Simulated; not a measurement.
# SrBi2O6, RPBE: a self-consistent calculation at fixed positions

Program: an electronic-structure code (development build), plane waves with its own PAW datasets. The cell is disordered. It was generated, and needn't be a real material.

## Input

Lengths are in Å, energies in eV and positions fractional. Keys for the starting density, mixing and convergence are left out.

```yaml
crystal:
  lattice:
    - [5.527867, 0.528497, 0.380386]
    - [-1.320534, 6.138664, 0.841482]
    - [-0.724345, -0.16108, 4.15062]
  atoms:
    - { symbol: Sr, position: [0.433287, 0.943102, 0.916922] }
    - { symbol: Bi, position: [0.895252, 0.54355, 0.579509] }
    - { symbol: Bi, position: [0.106051, 0.201868, 0.318188] }
    - { symbol: O, position: [0.723154, 0.331678, 0.033951] }
    - { symbol: O, position: [0.446547, 0.580713, 0.604187] }
    - { symbol: O, position: [0.358208, 0.523341, 0.166958] }
    - { symbol: O, position: [0.972826, 0.745397, 0.049891] }
    - { symbol: O, position: [0.810783, 0.901002, 0.380551] }
    - { symbol: O, position: [0.671611, 0.168786, 0.426258] }
kpoints:
  mp_grid: { grid: [3, 3, 4], shift: [0.0, 0.5, 0.5] }
magnetization:
  spin_polarized: false
scf:
  occupations: { method: gaussian, width: 0.0851 }
  lower_state_search: "off"
hamiltonian:
  pseudopotentials: { kind: paw }
  xc: rpbe
basis:
  ecutwfc: 420
```

## Result

- Free energy: -31777.7741 eV per cell, -3530.8638 eV per atom (its zero depends on the PAW datasets)
- Energy extrapolated to zero smearing: -31777.7650 eV per cell
- Valence electrons: 76
- k-points at the start of the run: 18
- Spin: not polarised

Electrons near each atom are the smooth valence density's integral over a sphere (radii in Å: Sr 1.40, Bi 1.40, O 0.95). The spheres may overlap, only waves up to 11 Å⁻¹ are summed, and the values aren't ionic charges.

| Atom | Electrons |
|---|---|
| Sr 1 | 7.97 |
| Bi 2 | 12.52 |
| Bi 3 | 12.69 |
| O 4 | 5.41 |
| O 5 | 5.33 |
| O 6 | 5.34 |
| O 7 | 5.44 |
| O 8 | 5.43 |
| O 9 | 5.40 |

Long-wave Fourier components of the smooth valence density, as its integral over the cell times exp(-iG·r), in electrons:

| h k l | d, Å | Re | Im |
|---|---|---|---|
| 0 1 0 | 6.254 | -7.02 | -3.06 |
| 1 0 0 | 5.510 | 7.25 | 7.15 |
| 1 -1 0 | 4.340 | -1.93 | -0.05 |
| 0 0 1 | 4.162 | -7.57 | -11.1 |
| 1 1 0 | 3.955 | -3.06 | -2.12 |
| 0 1 1 | 3.674 | -5.62 | -1.81 |
| 1 0 -1 | 3.483 | -4.12 | 0.54 |
| 0 1 -1 | 3.288 | 13.6 | 9.16 |
| 1 -1 -1 | 3.273 | -14.6 | 5.19 |
| 1 0 1 | 3.180 | -8.61 | -12.8 |
| 0 2 0 | 3.127 | 2.69 | -6.73 |
| 1 1 1 | 2.878 | 9.54 | -2.29 |
| 1 1 -1 | 2.856 | -0.24 | 4.50 |
| 1 -2 0 | 2.836 | -4.20 | 1.31 |

This state isn't known to be the ground state.
